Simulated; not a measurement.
# SLu, a composed functional: a self-consistent calculation at fixed positions

Program: an electronic-structure code (development build), plane waves with its own PAW datasets. The cell is a known structure type with other elements put in, at an estimated volume. It was generated, and needn't be a real material.

## Input

Lengths are in Å, energies in eV and positions fractional. Keys for the starting density, mixing and convergence are left out.

```yaml
crystal:
  lattice:
    - [0.0, 2.674506, 2.674506]
    - [2.674506, 0.0, 2.674506]
    - [2.674506, 2.674506, 0.0]
  atoms:
    - { symbol: S, position: [0.5, 0.5, 0.5] }
    - { symbol: Lu, position: [0.0, 0.0, 0.0] }
kpoints:
  mp_grid: { grid: [4, 4, 4], shift: [0, 0, 0] }
magnetization:
  spin_polarized: false
scf:
  occupations: { method: gaussian, width: 0.0224 }
hamiltonian:
  pseudopotentials: { kind: paw }
  xc:
    exchange: pbe
    correlation: pbe
    exx: { coeff: 0.278, omega: 0.164 }
basis:
  ecutwfc: 420
```

## Result

The hybrid ran on the mesh above. Its free energy and density were then corrected to a 6×6×6 mesh, by adding the change that a PBE run showed between the two meshes.

- Free energy: -15638.7538 eV per cell, -7819.3769 eV per atom (its zero depends on the PAW datasets)
- Valence electrons: 31
- k-points at the start of the run: 8
- Spin: not polarised

Electrons near each atom are the smooth valence density's integral over a sphere (radii in Å: S 1.32, Lu 1.40). The spheres may overlap, only waves up to 11 Å⁻¹ are summed, and the values aren't ionic charges.

| Atom | Electrons |
|---|---|
| S 1 | 5.62 |
| Lu 2 | 22.99 |

Long-wave Fourier components of the smooth valence density, as its integral over the cell times exp(-iG·r), in electrons:

| h k l | d, Å | Re | Im |
|---|---|---|---|
| 0 1 0 | 3.088 | 14.7 | 0.00 |
| 1 0 0 | 3.088 | 14.7 | 0.00 |
| 1 1 1 | 3.088 | 14.7 | 0.00 |
| 0 0 1 | 3.088 | 14.7 | 0.00 |
| 0 1 1 | 2.675 | 18.1 | 0.00 |
| 1 0 1 | 2.675 | 18.1 | 0.00 |
| 1 1 0 | 2.675 | 18.1 | 0.00 |
| 1 1 2 | 1.891 | 12.4 | 0.00 |
| 1 -1 0 | 1.891 | 12.4 | 0.00 |
| 0 1 -1 | 1.891 | 12.4 | 0.00 |
| 1 0 -1 | 1.891 | 12.4 | 0.00 |
| 1 2 1 | 1.891 | 12.4 | 0.00 |
| 2 1 1 | 1.891 | 12.4 | 0.00 |
| 0 2 1 | 1.613 | 9.56 | 0.00 |

This state isn't known to be the ground state.
